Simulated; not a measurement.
# Os, r2SCAN: a self-consistent calculation at fixed positions

Program: an electronic-structure code (development build), plane waves with its own PAW datasets. The system is an isolated atom, molecule or cluster in a periodic box.

## Input

Lengths are in Å, energies in eV and positions fractional. Keys for the starting density, mixing and convergence are left out.

```yaml
crystal:
  lattice:
    - [10.050105, 0.0, 0.0]
    - [0.0, 10.703294, 0.0]
    - [0.0, 0.0, 10.028533]
  atoms:
    - { symbol: Os, position: [0.5, 0.5, 0.5], spin: 4.0 }
kpoints:
  mp_grid: { grid: [1, 1, 1], shift: [0.0, 0.0, 0.0] }
magnetization:
  spin_polarized: true
scf:
  occupations: { method: gaussian, width: 0.0381 }
hamiltonian:
  pseudopotentials: { kind: paw }
  xc: r2scan
basis:
  ecutwfc: 500
```

## Result

- Free energy: -11389.5147 eV per cell, -11389.5147 eV per atom (its zero depends on the PAW datasets)
- Energy extrapolated to zero smearing: -11389.5147 eV per cell
- Valence electrons: 16
- k-points at the start of the run: 1 (the crystal's symmetry wasn't imposed)
- Spin: collinear
- Total spin moment of the cell: about 4.0 μB

Electrons near each atom are the smooth valence density's integral over a sphere (radii in Å: Os 1.40). The spheres may overlap, only waves up to 11 Å⁻¹ are summed, and the values aren't ionic charges. The spin moments are the program's own, from other spheres that don't overlap.

| Atom | Electrons | Spin moment, μB |
|---|---|---|
| Os 1 | 14.08 | 4.00 |

Long-wave Fourier components of the smooth valence density, as its integral over the cell times exp(-iG·r), in electrons:

| h k l | d, Å | Re | Im |
|---|---|---|---|
| 0 1 0 | 10.703 | -15.2 | 0.00 |
| 1 0 0 | 10.050 | -15.1 | 0.00 |
| 0 0 1 | 10.028 | -15.0 | 0.00 |
| 1 1 0 | 7.327 | 14.2 | 0.00 |
| 1 -1 0 | 7.327 | 14.4 | 0.00 |
| 0 1 1 | 7.318 | 14.2 | 0.00 |
| 0 1 -1 | 7.318 | 14.4 | 0.00 |
| 1 0 1 | 7.099 | 14.3 | 0.00 |
| 1 0 -1 | 7.099 | 14.1 | 0.00 |
| 1 1 1 | 5.916 | -13.5 | 0.00 |
| 1 1 -1 | 5.916 | -13.4 | 0.00 |
| 1 -1 1 | 5.916 | -13.8 | 0.00 |
| 1 -1 -1 | 5.916 | -13.4 | 0.00 |
| 0 2 0 | 5.352 | 13.0 | 0.00 |

This state isn't known to be the ground state.
